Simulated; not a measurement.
# S6Ca2, PBE: a self-consistent calculation at fixed positions

Program: an electronic-structure code (development build), plane waves with its own PAW datasets. The cell is a known structure type with other elements put in, at an estimated volume. It was generated, and needn't be a real material.

## Input

Lengths are in Å, energies in eV and positions fractional. Keys for the starting density, mixing and convergence are left out.

```yaml
crystal:
  lattice:
    - [7.328513, 0.0, 0.0]
    - [0.0, 7.328513, 0.0]
    - [0.0, 0.0, 4.937978]
  atoms:
    - { symbol: S, position: [0.25, 0.25, 0.478] }
    - { symbol: S, position: [0.75, 0.75, 0.522] }
    - { symbol: Ca, position: [0.25, 0.25, 0.9271] }
    - { symbol: Ca, position: [0.75, 0.75, 0.0729] }
    - { symbol: S, position: [0.0, 0.0, 0.0] }
    - { symbol: S, position: [0.5, 0.0, 0.0] }
    - { symbol: S, position: [0.5, 0.5, 0.0] }
    - { symbol: S, position: [0.0, 0.5, 0.0] }
kpoints:
  mp_grid: { grid: [3, 3, 4], shift: [0.5, 0.5, 0.0] }
magnetization:
  spin_polarized: false
scf:
  occupations: { method: fermi_dirac }
  lower_state_search: "off"
hamiltonian:
  pseudopotentials: { kind: paw }
  xc: pbe
total_charge: 1
basis:
  ecutwfc: 420
```

## Result

- Free energy: -9042.4697 eV per cell, -1130.3087 eV per atom (its zero depends on the PAW datasets)
- Energy extrapolated to zero smearing: -9042.2317 eV per cell
- Valence electrons: 55
- k-points at the start of the run: 9
- Spin: not polarised

Electrons near each atom are the smooth valence density's integral over a sphere (radii in Å: S 1.32, Ca 1.40). The spheres may overlap, only waves up to 11 Å⁻¹ are summed, and the values aren't ionic charges.

| Atom | Electrons |
|---|---|
| S 1 | 5.02 |
| S 2 | 5.02 |
| Ca 3 | 8.95 |
| Ca 4 | 8.95 |
| S 5 | 4.87 |
| S 6 | 4.87 |
| S 7 | 4.87 |
| S 8 | 4.87 |

Long-wave Fourier components of the smooth valence density, as its integral over the cell times exp(-iG·r), in electrons:

| h k l | d, Å | Re | Im |
|---|---|---|---|
| 1 1 0 | 5.182 | -24.6 | 0.00 |
| 1 -1 0 | 5.182 | 24.6 | 0.00 |
| 0 0 1 | 4.938 | 22.4 | 0.00 |
| 0 1 1 | 4.095 | 5.22 | 0.00 |
| 0 1 -1 | 4.095 | -5.22 | 0.00 |
| 1 0 1 | 4.095 | 5.22 | 0.00 |
| 1 0 -1 | 4.095 | -5.22 | 0.00 |
| 0 2 0 | 3.664 | -6.66 | 0.00 |
| 2 0 0 | 3.664 | -6.66 | 0.00 |
| 1 1 1 | 3.575 | -5.24 | 0.00 |
| 1 1 -1 | 3.575 | -5.24 | 0.00 |
| 1 -1 1 | 3.575 | 5.24 | 0.00 |
| 1 -1 -1 | 3.575 | 5.24 | 0.00 |
| 0 2 1 | 2.943 | 4.49 | 0.00 |

This state isn't known to be the ground state.
